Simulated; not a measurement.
# SPbCa3, PBE: a self-consistent calculation at fixed positions

Program: an electronic-structure code (development build), plane waves with its own PAW datasets. The cell is a crystal's, with a point defect. It was generated, and needn't be a real material.

## Input

Lengths are in Å, energies in eV and positions fractional. Keys for the starting density, mixing and convergence are left out.

```yaml
crystal:
  lattice:
    - [5.23896, -0.064395, 0.111144]
    - [-0.064395, 5.14305, -0.00803]
    - [0.111144, -0.00803, 5.193348]
  atoms:
    - { symbol: S, position: [0.471898, 0.422344, 0.491466] }
    - { symbol: Pb, position: [0.012259, 0.020188, 0.951367] }
    - { symbol: Ca, position: [0.953392, 0.437019, 0.516962] }
    - { symbol: Ca, position: [0.495502, 0.004947, 0.483915] }
    - { symbol: Ca, position: [0.475688, 0.528281, 0.981303] }
kpoints:
  mp_grid: { grid: [4, 4, 4], shift: [0.0, 0.0, 0.0] }
magnetization:
  spin_polarized: false
scf:
  occupations: { method: fermi_dirac }
  lower_state_search: "off"
hamiltonian:
  pseudopotentials: { kind: paw }
  xc: pbe
basis:
  ecutwfc: 420
```

## Result

- Free energy: -18262.7859 eV per cell, -3652.5572 eV per atom (its zero depends on the PAW datasets)
- Energy extrapolated to zero smearing: -18262.7806 eV per cell
- Valence electrons: 50
- k-points at the start of the run: 36
- Spin: not polarised

Electrons near each atom are the smooth valence density's integral over a sphere (radii in Å: S 1.32, Pb 1.40, Ca 1.40). The spheres may overlap, only waves up to 11 Å⁻¹ are summed, and the values aren't ionic charges.

| Atom | Electrons |
|---|---|
| S 1 | 5.72 |
| Pb 2 | 12.08 |
| Ca 3 | 8.55 |
| Ca 4 | 8.80 |
| Ca 5 | 8.49 |

Long-wave Fourier components of the smooth valence density, as its integral over the cell times exp(-iG·r), in electrons:

| h k l | d, Å | Re | Im |
|---|---|---|---|
| 1 0 0 | 5.234 | -1.42 | -0.81 |
| 0 0 1 | 5.190 | -1.73 | 4.11 |
| 0 1 0 | 5.142 | 0.00 | -5.50 |
| 1 0 1 | 3.766 | 6.36 | 0.79 |
| 1 -1 0 | 3.714 | 5.69 | 1.67 |
| 0 1 -1 | 3.657 | 4.44 | 3.62 |
| 0 1 1 | 3.648 | 5.19 | 5.26 |
| 1 1 0 | 3.623 | 6.54 | -3.82 |
| 1 0 -1 | 3.609 | 5.89 | -6.09 |
| 1 -1 1 | 3.067 | 20.7 | 5.62 |
| 1 1 1 | 3.011 | 21.2 | 3.11 |
| 1 -1 -1 | 2.976 | 21.2 | 0.12 |
| 1 1 -1 | 2.933 | 18.9 | -2.49 |
| 2 0 0 | 2.617 | 22.1 | 4.24 |

This state isn't known to be the ground state.
